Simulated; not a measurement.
# ReO6CuSr2, PBE +U: a self-consistent calculation at fixed positions

Program: an electronic-structure code (development build), plane waves with its own PAW datasets. The cell is a known structure type with other elements put in, at an estimated volume. It was generated, and needn't be a real material.

## Input

Lengths are in Å, energies in eV and positions fractional. Keys for the starting density, mixing and convergence are left out.

```yaml
crystal:
  lattice:
    - [0.0, 5.471043, 0.0]
    - [5.471043, 0.0, 0.0]
    - [2.735521, 2.735521, -3.890658]
  atoms:
    - { symbol: Re, position: [0.0, 0.0, 0.0], spin: 2.0 }
    - { symbol: O, position: [0.2466, 0.2466, 0.0] }
    - { symbol: O, position: [0.2466, 0.7534, 0.0] }
    - { symbol: O, position: [0.7534, 0.7534, 0.0] }
    - { symbol: O, position: [0.7534, 0.2466, 0.0] }
    - { symbol: Cu, position: [0.5, 0.5, 0.0], spin: 1.0 }
    - { symbol: O, position: [0.2471, 0.2471, 0.5058] }
    - { symbol: O, position: [0.7529, 0.7529, 0.4942] }
    - { symbol: Sr, position: [0.75, 0.25, 0.5] }
    - { symbol: Sr, position: [0.25, 0.75, 0.5] }
kpoints:
  mp_grid: { grid: [4, 4, 5], shift: [0.5, 0.5, 0.0] }
magnetization:
  spin_polarized: true
scf:
  occupations: { method: cold, width: 0.0722 }
hamiltonian:
  pseudopotentials: { kind: paw }
  xc: pbe
  hubbard:
    sites: [{ species: Cu, l: d, u_eff: 5.69 }]
    projectors: all-electron-ortho-atomic
basis:
  ecutwfc: 420
```

## Result

- Free energy: -27989.2801 eV per cell, -2798.9280 eV per atom (its zero depends on the PAW datasets)
- Energy extrapolated to zero smearing: -27989.2794 eV per cell
- Valence electrons: 90
- k-points at the start of the run: 26
- Spin: collinear
- Total spin moment of the cell: about 1.0 μB

Electrons near each atom are the smooth valence density's integral over a sphere (radii in Å: Re 1.40, O 0.95, Cu 1.40, Sr 1.40). The spheres may overlap, only waves up to 11 Å⁻¹ are summed, and the values aren't ionic charges. The spin moments are the program's own, from other spheres that don't overlap.

| Atom | Electrons | Spin moment, μB |
|---|---|---|
| Re 1 | 14.80 | 0.20 |
| O 2 | 5.76 | 0.04 |
| O 3 | 5.76 | 0.05 |
| O 4 | 5.76 | 0.04 |
| O 5 | 5.76 | 0.05 |
| Cu 6 | 19.62 | 0.37 |
| O 7 | 5.76 | 0.01 |
| O 8 | 5.76 | 0.01 |
| Sr 9 | 8.04 | 0.00 |
| Sr 10 | 8.04 | 0.00 |

Eigenvalues of the Hubbard occupation matrices (spin up; spin down):

- Cu 6 3d: 0.98 0.98 0.99 0.99 0.99; 0.67 0.98 0.98 0.98 0.98

Long-wave Fourier components of the smooth valence density, as its integral over the cell times exp(-iG·r), in electrons:

| h k l | d, Å | Re | Im |
|---|---|---|---|
| 0 1 0 | 4.476 | -5.08 | 0.00 |
| 0 1 1 | 4.476 | -5.08 | 0.00 |
| 1 0 0 | 4.476 | -5.08 | 0.00 |
| 1 0 1 | 4.476 | -5.08 | 0.00 |
| 0 0 1 | 3.891 | 24.1 | 0.00 |
| 1 1 1 | 3.869 | 24.1 | 0.00 |
| 1 -1 0 | 3.869 | 24.1 | 0.00 |
| 1 1 2 | 2.743 | 21.0 | 0.00 |
| 1 1 0 | 2.743 | 21.0 | 0.00 |
| 1 -1 1 | 2.743 | 21.0 | 0.00 |
| 1 -1 -1 | 2.743 | 21.0 | 0.00 |
| 0 2 1 | 2.736 | 21.0 | 0.00 |
| 2 0 1 | 2.736 | 21.0 | 0.00 |
| 0 1 2 | 2.344 | -6.99 | 0.00 |

This state isn't known to be the ground state.
